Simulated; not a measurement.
# Pb2Ti2O6, a composed functional: a self-consistent calculation at fixed positions

Program: an electronic-structure code (development build), plane waves with its own PAW datasets. The cell is a slab in vacuum. It was generated, and needn't be a real material.

## Input

Lengths are in Å, energies in eV and positions fractional. Keys for the starting density, mixing and convergence are left out.

```yaml
crystal:
  lattice:
    - [3.926502, 0.0, 0.0]
    - [0.006351, -5.641384, 0.0]
    - [0.0, 0.0, 17.447731]
  atoms:
    - { symbol: Pb, position: [0.001066, 0.110003, 0.03815] }
    - { symbol: Pb, position: [0.988194, 0.586071, 0.195124] }
    - { symbol: Ti, position: [0.494112, 0.578815, 0.039759], spin: 1.0 }
    - { symbol: Ti, position: [0.500575, 0.074284, 0.200523], spin: 1.0 }
    - { symbol: O, position: [0.498958, 0.298628, 0.134668] }
    - { symbol: O, position: [0.503167, 0.780937, 0.288289] }
    - { symbol: O, position: [0.983396, 0.55761, 0.043546] }
    - { symbol: O, position: [0.022287, 0.044565, 0.205819] }
    - { symbol: O, position: [0.474798, 0.7971, 0.133105] }
    - { symbol: O, position: [0.483799, 0.275736, 0.289767] }
kpoints:
  mp_grid: { grid: [5, 3, 1], shift: [0.5, 0.5, 0.0] }
magnetization:
  spin_polarized: true
scf:
  occupations: { method: fermi_dirac }
hamiltonian:
  pseudopotentials: { kind: paw }
  xc:
    exchange: { pbe: { weight: 1.0, kappa: 0.693, mu: 0.2605 } }
    correlation: pbe
basis:
  ecutwfc: 420
```

## Result

- Free energy: -32372.7245 eV per cell, -3237.2724 eV per atom (its zero depends on the PAW datasets)
- Energy extrapolated to zero smearing: -32372.6048 eV per cell
- Valence electrons: 88
- k-points at the start of the run: 8
- Spin: collinear
- Total spin moment of the cell: about -1.1 μB

Electrons near each atom are the smooth valence density's integral over a sphere (radii in Å: Pb 1.40, Ti 1.40, O 0.95). The spheres may overlap, only waves up to 11 Å⁻¹ are summed, and the values aren't ionic charges. The spin moments are the program's own, from other spheres that don't overlap.

| Atom | Electrons | Spin moment, μB |
|---|---|---|
| Pb 1 | 11.82 | 0.01 |
| Pb 2 | 11.78 | -0.01 |
| Ti 3 | 11.13 | 0.46 |
| Ti 4 | 12.43 | 0.06 |
| O 5 | 5.74 | -0.02 |
| O 6 | 5.29 | -0.96 |
| O 7 | 5.68 | -0.03 |
| O 8 | 5.65 | -0.12 |
| O 9 | 5.66 | -0.06 |
| O 10 | 5.37 | -0.69 |

Long-wave Fourier components of the smooth valence density, as its integral over the cell times exp(-iG·r), in electrons:

| h k l | d, Å | Re | Im |
|---|---|---|---|
| 0 0 1 | 17.448 | 45.0 | -58.1 |
| 0 0 2 | 8.724 | -9.35 | -37.8 |
| 0 0 3 | 5.816 | -3.80 | -1.39 |
| 0 1 0 | 5.641 | -0.44 | -0.81 |
| 0 1 1 | 5.368 | -4.52 | -3.40 |
| 0 1 -1 | 5.368 | -3.70 | 2.99 |
| 0 1 2 | 4.737 | -8.44 | 1.37 |
| 0 1 -2 | 4.737 | -9.21 | -0.78 |
| 0 0 4 | 4.362 | 15.6 | -3.87 |
| 0 1 3 | 4.049 | -5.00 | 7.57 |
| 0 1 -3 | 4.049 | -7.18 | -8.35 |
| 1 0 0 | 3.926 | -8.67 | -1.11 |
| 1 0 1 | 3.831 | 2.13 | 10.2 |
| 1 0 -1 | 3.831 | 4.11 | -10.7 |

This state isn't known to be the ground state.
